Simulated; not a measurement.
# Ca4Cd2As4, a composed functional: a self-consistent calculation at fixed positions

Program: an electronic-structure code (development build), plane waves with its own PAW datasets. The cell is strained, with displaced atoms. It was generated, and needn't be a real material.

## Input

Lengths are in Å, energies in eV and positions fractional. Keys for the starting density, mixing and convergence are left out.

```yaml
crystal:
  lattice:
    - [4.396978, -0.014293, -0.014133]
    - [2.225818, -8.36331, 0.05354]
    - [0.023385, 0.052445, -7.324082]
  atoms:
    - { symbol: Ca, position: [0.269469, 0.397315, 0.431266] }
    - { symbol: Ca, position: [0.696946, 0.604157, 0.910115] }
    - { symbol: Ca, position: [0.510198, 0.051983, 0.766835] }
    - { symbol: Ca, position: [0.525633, 0.928338, 0.257487] }
    - { symbol: Cd, position: [0.111553, 0.802681, 0.601133] }
    - { symbol: Cd, position: [0.889665, 0.205435, 0.101504] }
    - { symbol: As, position: [0.102825, 0.911605, 0.994908] }
    - { symbol: As, position: [0.020981, 0.146718, 0.47187] }
    - { symbol: As, position: [0.295819, 0.353302, 0.96361] }
    - { symbol: As, position: [0.720981, 0.628174, 0.534023] }
kpoints:
  mp_grid: { grid: [3, 1, 2], shift: [0, 0, 0] }
magnetization:
  spin_polarized: false
scf:
  occupations: { method: fermi_dirac }
hamiltonian:
  pseudopotentials: { kind: paw }
  xc:
    exchange: pbe
    correlation: pbe
    exx: { coeff: 0.155, omega: 0.279 }
basis:
  ecutwfc: 420
```

## Result

The hybrid ran on the mesh above. Its free energy and density were then corrected to a 4×2×3 mesh, by adding the change that a PBE run showed between the two meshes.

- Free energy: -43218.5594 eV per cell, -4321.8559 eV per atom (its zero depends on the PAW datasets)
- Valence electrons: 140
- k-points at the start of the run: 4
- Spin: not polarised

Electrons near each atom are the smooth valence density's integral over a sphere (radii in Å: Ca 1.40, Cd 1.40, As 1.40). The spheres may overlap, only waves up to 11 Å⁻¹ are summed, and the values aren't ionic charges.

| Atom | Electrons |
|---|---|
| Ca 1 | 8.41 |
| Ca 2 | 8.38 |
| Ca 3 | 8.44 |
| Ca 4 | 8.44 |
| Cd 5 | 18.74 |
| Cd 6 | 18.83 |
| As 7 | 14.17 |
| As 8 | 14.08 |
| As 9 | 14.07 |
| As 10 | 14.15 |

Long-wave Fourier components of the smooth valence density, as its integral over the cell times exp(-iG·r), in electrons:

| h k l | d, Å | Re | Im |
|---|---|---|---|
| 0 1 0 | 8.355 | 15.9 | -4.18 |
| 0 0 1 | 7.323 | 0.13 | 5.11 |
| 0 1 -1 | 5.547 | 24.9 | -16.3 |
| 0 1 1 | 5.468 | -15.3 | -25.7 |
| 1 1 0 | 4.259 | 11.9 | -12.5 |
| 1 0 0 | 4.245 | 23.7 | -7.58 |
| 0 2 0 | 4.178 | -14.1 | 1.30 |
| 1 0 1 | 3.689 | 1.57 | -4.34 |
| 1 1 1 | 3.686 | -3.84 | 1.01 |
| 1 1 -1 | 3.678 | 16.4 | 6.71 |
| 0 0 2 | 3.662 | 45.7 | -11.1 |
| 1 0 -1 | 3.657 | -10.7 | 3.26 |
| 0 2 -1 | 3.651 | 2.73 | 15.8 |
| 0 2 1 | 3.606 | 7.28 | 19.0 |

This state isn't known to be the ground state.
